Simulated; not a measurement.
# Mn2Co2, PBEsol: a self-consistent calculation at fixed positions

Program: an electronic-structure code (development build), plane waves with its own PAW datasets. The cell is a known structure type with other elements put in, then strained and with its atoms displaced. It was generated, and needn't be a real material.

## Input

Lengths are in Å, energies in eV and positions fractional. Keys for the starting density, mixing and convergence are left out.

```yaml
crystal:
  lattice:
    - [3.281677, 0.073241, -0.013899]
    - [-1.57741, 2.91459, 0.052964]
    - [-0.018432, 0.070463, 4.243966]
  atoms:
    - { symbol: Mn, position: [0.320082, 0.630548, 0.265346] }
    - { symbol: Mn, position: [0.669852, 0.32062, 0.725286] }
    - { symbol: Co, position: [0.991687, 0.006291, 0.011708] }
    - { symbol: Co, position: [0.017623, 0.015889, 0.511846] }
kpoints:
  mp_grid: { grid: [6, 6, 4], shift: [0.5, 0.5, 0.5] }
magnetization:
  spin_polarized: false
scf:
  occupations: { method: gaussian, width: 0.2293 }
  lower_state_search: "off"
hamiltonian:
  pseudopotentials: { kind: paw }
  xc: pbesol
basis:
  ecutwfc: 420
```

## Result

- Free energy: -17919.2744 eV per cell, -4479.8186 eV per atom (its zero depends on the PAW datasets)
- Energy extrapolated to zero smearing: -17919.1713 eV per cell
- Valence electrons: 64
- k-points at the start of the run: 72
- Spin: not polarised

Electrons near each atom are the smooth valence density's integral over a sphere (radii in Å: Mn 1.40, Co 1.39). The spheres may overlap, only waves up to 11 Å⁻¹ are summed, and the values aren't ionic charges.

| Atom | Electrons |
|---|---|
| Mn 1 | 15.59 |
| Mn 2 | 15.66 |
| Co 3 | 18.08 |
| Co 4 | 18.56 |

Long-wave Fourier components of the smooth valence density, as its integral over the cell times exp(-iG·r), in electrons:

| h k l | d, Å | Re | Im |
|---|---|---|---|
| 0 0 1 | 4.242 | -3.09 | -0.08 |
| 0 1 0 | 2.948 | 13.5 | -3.54 |
| 1 0 0 | 2.921 | 15.5 | -1.03 |
| 1 -1 0 | 2.814 | 14.8 | 2.17 |
| 0 1 1 | 2.458 | 15.9 | 3.62 |
| 1 0 1 | 2.414 | -14.5 | 0.90 |
| 1 0 -1 | 2.397 | 16.5 | 1.83 |
| 0 1 -1 | 2.385 | -13.1 | -0.99 |
| 1 -1 -1 | 2.371 | -14.1 | 3.26 |
| 1 -1 1 | 2.320 | 15.9 | -0.38 |
| 0 0 2 | 2.121 | 4.55 | -3.90 |
| 0 1 2 | 1.749 | 20.5 | -2.74 |
| 1 0 2 | 1.722 | 24.5 | -2.15 |
| 1 1 0 | 1.719 | 28.5 | 0.67 |

This state isn't known to be the ground state.
